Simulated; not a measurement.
# V, PBE: a self-consistent calculation at fixed positions

Program: an electronic-structure code (development build), plane waves with its own PAW datasets. The system is an isolated atom, molecule or cluster in a periodic box.

## Input

Lengths are in Å, energies in eV and positions fractional. Keys for the starting density, mixing and convergence are left out.

```yaml
crystal:
  lattice:
    - [7.262243, 0.0, 0.0]
    - [0.0, 7.689601, 0.0]
    - [0.0, 0.0, 7.626264]
  atoms:
    - { symbol: V, position: [0.5, 0.5, 0.5], spin: 3.0 }
kpoints:
  mp_grid: { grid: [1, 1, 1], shift: [0.0, 0.0, 0.0] }
magnetization:
  spin_polarized: true
scf:
  occupations: { method: gaussian, width: 0.0232 }
hamiltonian:
  pseudopotentials: { kind: paw }
  xc: pbe
basis:
  ecutwfc: 420
```

## Result

- Free energy: -2907.1497 eV per cell, -2907.1497 eV per atom (its zero depends on the PAW datasets)
- Energy extrapolated to zero smearing: -2907.1432 eV per cell
- Valence electrons: 13
- k-points at the start of the run: 1 (the crystal's symmetry wasn't imposed)
- Spin: collinear
- Total spin moment of the cell: about 5.0 μB

Electrons near each atom are the smooth valence density's integral over a sphere (radii in Å: V 1.40). The spheres may overlap, only waves up to 11 Å⁻¹ are summed, and the values aren't ionic charges. The spin moments are the program's own, from other spheres that don't overlap.

| Atom | Electrons | Spin moment, μB |
|---|---|---|
| V 1 | 11.67 | 4.91 |

Long-wave Fourier components of the smooth valence density, as its integral over the cell times exp(-iG·r), in electrons:

| h k l | d, Å | Re | Im |
|---|---|---|---|
| 0 1 0 | 7.690 | -11.9 | 0.00 |
| 0 0 1 | 7.626 | -11.9 | 0.00 |
| 1 0 0 | 7.262 | -11.8 | 0.00 |
| 0 1 1 | 5.415 | 11.0 | 0.00 |
| 0 1 -1 | 5.415 | 11.0 | 0.00 |
| 1 1 0 | 5.280 | 11.0 | 0.00 |
| 1 -1 0 | 5.280 | 10.9 | 0.00 |
| 1 0 1 | 5.259 | 10.9 | 0.00 |
| 1 0 -1 | 5.259 | 10.9 | 0.00 |
| 1 1 1 | 4.341 | -10.2 | 0.00 |
| 1 1 -1 | 4.341 | -10.2 | 0.00 |
| 1 -1 1 | 4.341 | -10.2 | 0.00 |
| 1 -1 -1 | 4.341 | -10.2 | 0.00 |
| 0 2 0 | 3.845 | 9.77 | 0.00 |

This state isn't known to be the ground state.
